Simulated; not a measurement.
# S6Tl6B2, r2SCAN: a self-consistent calculation at fixed positions

Program: an electronic-structure code (development build), plane waves with its own PAW datasets. The cell is a known structure type with other elements put in, at an estimated volume. It was generated, and needn't be a real material.

## Input

Lengths are in Å, energies in eV and positions fractional. Keys for the starting density, mixing and convergence are left out.

```yaml
crystal:
  lattice:
    - [5.464489, 0.0, 0.0]
    - [0.0, 9.948778, 0.0]
    - [-0.891578, 0.0, 6.69094]
  atoms:
    - { symbol: S, position: [0.6911, 0.25, 0.4512] }
    - { symbol: S, position: [0.3089, 0.75, 0.5488] }
    - { symbol: S, position: [0.2496, 0.0821, 0.1689] }
    - { symbol: S, position: [0.7504, 0.5821, 0.8311] }
    - { symbol: S, position: [0.7504, 0.9179, 0.8311] }
    - { symbol: S, position: [0.2496, 0.4179, 0.1689] }
    - { symbol: Tl, position: [0.7322, 0.5582, 0.3327] }
    - { symbol: Tl, position: [0.2678, 0.0582, 0.6673] }
    - { symbol: Tl, position: [0.2678, 0.4418, 0.6673] }
    - { symbol: Tl, position: [0.7322, 0.9418, 0.3327] }
    - { symbol: Tl, position: [0.8088, 0.25, 0.981] }
    - { symbol: Tl, position: [0.1912, 0.75, 0.019] }
    - { symbol: B, position: [0.399, 0.25, 0.254] }
    - { symbol: B, position: [0.601, 0.75, 0.746] }
kpoints:
  mp_grid: { grid: [4, 2, 3], shift: [0.5, 0.5, 0.5] }
magnetization:
  spin_polarized: false
scf:
  occupations: { method: fermi_dirac }
  lower_state_search: "off"
hamiltonian:
  pseudopotentials: { kind: paw }
  xc: r2scan
basis:
  ecutwfc: 500
```

## Result

- Free energy: -74506.1651 eV per cell, -5321.8689 eV per atom (its zero depends on the PAW datasets)
- Energy extrapolated to zero smearing: -74506.1650 eV per cell
- Valence electrons: 120
- k-points at the start of the run: 6
- Spin: not polarised

Electrons near each atom are the smooth valence density's integral over a sphere (radii in Å: S 1.32, Tl 1.40, B 1.15). The spheres may overlap, only waves up to 11 Å⁻¹ are summed, and the values aren't ionic charges.

| Atom | Electrons |
|---|---|
| S 1 | 5.32 |
| S 2 | 5.32 |
| S 3 | 5.36 |
| S 4 | 5.36 |
| S 5 | 5.36 |
| S 6 | 5.36 |
| Tl 7 | 11.15 |
| Tl 8 | 11.15 |
| Tl 9 | 11.15 |
| Tl 10 | 11.15 |
| Tl 11 | 11.15 |
| Tl 12 | 11.15 |
| B 13 | 2.89 |
| B 14 | 2.89 |

Long-wave Fourier components of the smooth valence density, as the integral over the cell of the density times exp(-iG·r), in electrons:

| h k l | d, Å | Re | Im |
|---|---|---|---|
| 0 0 1 | 6.691 | 0.04 | 0.00 |
| 0 1 1 | 5.552 | -0.23 | 0.00 |
| 0 1 -1 | 5.552 | 0.23 | 0.00 |
| 1 0 0 | 5.417 | -4.16 | 0.00 |
| 0 2 0 | 4.974 | 5.77 | 0.00 |
| 1 1 0 | 4.757 | 1.36 | 0.00 |
| 1 -1 0 | 4.757 | -1.36 | 0.00 |
| 1 0 -1 | 4.511 | -3.95 | 0.00 |
| 1 1 -1 | 4.109 | 8.94 | 0.00 |
| 1 -1 -1 | 4.109 | -8.94 | 0.00 |
| 0 2 1 | 3.992 | -19.3 | 0.00 |
| 0 2 -1 | 3.992 | -19.3 | 0.00 |
| 1 0 1 | 3.962 | 25.9 | 0.00 |
| 1 1 1 | 3.681 | 14.4 | 0.00 |

This state isn't known to be the ground state.
